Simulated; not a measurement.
# SrFeO2, r2SCAN: a self-consistent calculation at fixed positions

Program: an electronic-structure code (development build), plane waves with its own PAW datasets. The cell matches entry 4124111 of the Crystallography Open Database, at 0.985 times its volume per atom.

## Input

Lengths are in Å, energies in eV and positions fractional. Keys for the starting density, mixing and convergence are left out.

```yaml
crystal:
  lattice:
    - [3.970672, 0.0, 0.0]
    - [0.0, 3.970672, 0.0]
    - [0.0, 0.0, 3.45705]
  atoms:
    - { symbol: Sr, position: [0.5, 0.5, 0.5] }
    - { symbol: Fe, position: [0.0, 0.0, 0.0] }
    - { symbol: O, position: [0.5, 0.0, 0.0] }
    - { symbol: O, position: [0.0, 0.5, 0.0] }
kpoints:
  mp_grid: { grid: [5, 5, 5], shift: [0.0, 0.0, 0.0] }
magnetization:
  spin_polarized: false
scf:
  occupations: { method: cold, width: 0.0348 }
  lower_state_search: "off"
hamiltonian:
  pseudopotentials: { kind: paw }
  xc: r2scan
basis:
  ecutwfc: 500
```

## Result

- Free energy: -9179.9720 eV per cell, -2294.9930 eV per atom (its zero depends on the PAW datasets)
- Energy extrapolated to zero smearing: -9179.9715 eV per cell
- Valence electrons: 38
- k-points at the start of the run: 18
- Spin: not polarised

Electrons near each atom are the smooth valence density's integral over a sphere (radii in Å: Sr 1.40, Fe 1.40, O 0.95). The spheres may overlap, only waves up to 11 Å⁻¹ are summed, and the values aren't ionic charges.

| Atom | Electrons |
|---|---|
| Sr 1 | 8.11 |
| Fe 2 | 15.91 |
| O 3 | 5.68 |
| O 4 | 5.68 |

Long-wave Fourier components of the smooth valence density, as its integral over the cell times exp(-iG·r), in electrons:

| h k l | d, Å | Re | Im |
|---|---|---|---|
| 0 1 0 | 3.971 | 6.77 | 0.00 |
| 1 0 0 | 3.971 | 6.77 | 0.00 |
| 0 0 1 | 3.457 | 16.5 | 0.00 |
| 1 1 0 | 2.808 | 6.65 | 0.00 |
| 1 -1 0 | 2.808 | 6.65 | 0.00 |
| 0 1 1 | 2.607 | 14.2 | 0.00 |
| 0 1 -1 | 2.607 | 14.2 | 0.00 |
| 1 0 1 | 2.607 | 14.2 | 0.00 |
| 1 0 -1 | 2.607 | 14.2 | 0.00 |
| 1 1 1 | 2.179 | -0.49 | 0.00 |
| 1 1 -1 | 2.179 | -0.49 | 0.00 |
| 1 -1 1 | 2.179 | -0.49 | 0.00 |
| 1 -1 -1 | 2.179 | -0.49 | 0.00 |
| 0 2 0 | 1.985 | 16.6 | 0.00 |

This state isn't known to be the ground state.
